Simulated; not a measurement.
# Cl2Fe, PBE: a self-consistent calculation at fixed positions

Program: an electronic-structure code (development build), plane waves with its own PAW datasets. The cell is a crystal's, with a point defect. It was generated, and needn't be a real material.

## Input

Lengths are in Å, energies in eV and positions fractional. Keys for the starting density, mixing and convergence are left out.

```yaml
crystal:
  lattice:
    - [3.737849, 0.003871, -0.061187]
    - [-1.865572, 2.978108, 0.099723]
    - [-0.102025, -1.856506, 5.664845]
  atoms:
    - { symbol: Cl, position: [0.983988, 0.99459, 0.996908] }
    - { symbol: Cl, position: [0.21395, 0.445396, 0.702325] }
    - { symbol: Fe, position: [0.728809, 0.509713, 0.238004] }
kpoints:
  mp_grid: { grid: [6, 6, 3], shift: [0.5, 0.0, 0.0] }
magnetization:
  spin_polarized: false
scf:
  occupations: { method: fermi_dirac }
  lower_state_search: "off"
hamiltonian:
  pseudopotentials: { kind: paw }
  xc: pbe
basis:
  ecutwfc: 420
```

## Result

- Free energy: -6636.8341 eV per cell, -2212.2780 eV per atom (its zero depends on the PAW datasets)
- Energy extrapolated to zero smearing: -6636.7298 eV per cell
- Valence electrons: 30
- k-points at the start of the run: 54
- Spin: not polarised

Electrons near each atom are the smooth valence density's integral over a sphere (radii in Å: Cl 1.28, Fe 1.40). The spheres may overlap, only waves up to 11 Å⁻¹ are summed, and the values aren't ionic charges.

| Atom | Electrons |
|---|---|
| Cl 1 | 6.17 |
| Cl 2 | 6.12 |
| Fe 3 | 15.01 |

Long-wave Fourier components of the smooth valence density, as the integral over the cell of the density times exp(-iG·r), in electrons:

| h k l | d, Å | Re | Im |
|---|---|---|---|
| 0 0 1 | 5.704 | 5.07 | -8.51 |
| 1 -1 0 | 3.138 | 6.30 | -7.48 |
| 1 0 0 | 3.114 | 2.86 | 8.25 |
| 1 0 -1 | 2.976 | -11.4 | -0.01 |
| 1 -1 1 | 2.914 | -10.8 | -3.46 |
| 0 1 -1 | 2.911 | 1.57 | -7.63 |
| 0 1 0 | 2.853 | -10.9 | -0.35 |
| 0 0 2 | 2.852 | -10.4 | -3.71 |
| 1 -1 -1 | 2.609 | 15.6 | 0.25 |
| 1 0 1 | 2.542 | 14.9 | 3.76 |
| 0 1 -2 | 2.393 | 14.1 | -2.67 |
| 1 0 -2 | 2.330 | 2.67 | -7.50 |
| 0 1 1 | 2.299 | 3.12 | 8.02 |
| 1 -1 2 | 2.263 | -0.39 | 7.26 |

This state isn't known to be the ground state. Spin polarisation was switched off, and a magnetic state may lie much lower.
